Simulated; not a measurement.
# Hg2PtBa4OSb2, r2SCAN: a self-consistent calculation at fixed positions

Program: an electronic-structure code (development build), plane waves with its own PAW datasets. The cell is a stack of two films. It was generated, and needn't be a real material.

## Input

Lengths are in Å, energies in eV and positions fractional. Keys for the starting density, mixing and convergence are left out.

```yaml
crystal:
  lattice:
    - [5.04932, 0.010795, -0.023884]
    - [-0.010795, -5.002206, -0.033963]
    - [-0.062221, 0.088479, 13.026118]
  atoms:
    - { symbol: Hg, position: [0.690435, 0.337759, 0.149575] }
    - { symbol: Hg, position: [0.14849, 0.834906, 0.158157] }
    - { symbol: Pt, position: [0.143201, 0.373078, 0.050695] }
    - { symbol: Ba, position: [0.979367, 0.717144, 0.573714] }
    - { symbol: Ba, position: [0.497775, 0.195169, 0.827858] }
    - { symbol: O, position: [0.972717, 0.719302, 0.320236] }
    - { symbol: Sb, position: [0.006371, 0.719538, 0.861163] }
    - { symbol: Sb, position: [0.479954, 0.223031, 0.520655] }
    - { symbol: Ba, position: [0.507, 0.73373, 0.309646] }
    - { symbol: Ba, position: [0.997044, 0.214336, 0.328221] }
kpoints:
  mp_grid: { grid: [4, 4, 2], shift: [0.5, 0.0, 0.0] }
magnetization:
  spin_polarized: false
scf:
  occupations: { method: fermi_dirac, width: 0.026 }
  lower_state_search: "off"
hamiltonian:
  pseudopotentials: { kind: paw }
  xc: r2scan
basis:
  ecutwfc: 500
```

## Result

- Free energy: -77622.3245 eV per cell, -7762.2324 eV per atom (its zero depends on the PAW datasets)
- Energy extrapolated to zero smearing: -77622.3219 eV per cell
- Valence electrons: 134
- k-points at the start of the run: 16
- Spin: not polarised

Electrons near each atom are the smooth valence density's integral over a sphere (radii in Å: Hg 1.40, Pt 1.40, Ba 1.40, O 0.95, Sb 1.40). The spheres may overlap, only waves up to 11 Å⁻¹ are summed, and the values aren't ionic charges.

| Atom | Electrons |
|---|---|
| Hg 1 | 18.71 |
| Hg 2 | 18.73 |
| Pt 3 | 16.83 |
| Ba 4 | 7.32 |
| Ba 5 | 7.31 |
| O 6 | 5.71 |
| Sb 7 | 13.05 |
| Sb 8 | 13.18 |
| Ba 9 | 7.56 |
| Ba 10 | 7.54 |

Long-wave Fourier components of the smooth valence density, as its integral over the cell times exp(-iG·r), in electrons:

| h k l | d, Å | Re | Im |
|---|---|---|---|
| 0 0 1 | 13.025 | 19.4 | -34.3 |
| 0 0 2 | 6.512 | -2.21 | -17.0 |
| 1 0 0 | 5.049 | 18.6 | -9.66 |
| 0 1 0 | 5.002 | -10.4 | -4.83 |
| 1 0 -1 | 4.723 | 19.5 | -3.33 |
| 1 0 1 | 4.693 | 17.8 | -15.1 |
| 0 1 -1 | 4.691 | -8.95 | -4.02 |
| 0 1 1 | 4.648 | -14.0 | 2.36 |
| 0 0 3 | 4.342 | -33.8 | 0.46 |
| 1 0 -2 | 4.009 | 0.20 | -11.5 |
| 0 1 -2 | 3.993 | 7.64 | -25.7 |
| 1 0 2 | 3.972 | -8.53 | -7.25 |
| 0 1 2 | 3.941 | -21.9 | -14.1 |
| 1 -1 0 | 3.561 | -15.6 | -36.8 |

This state isn't known to be the ground state.
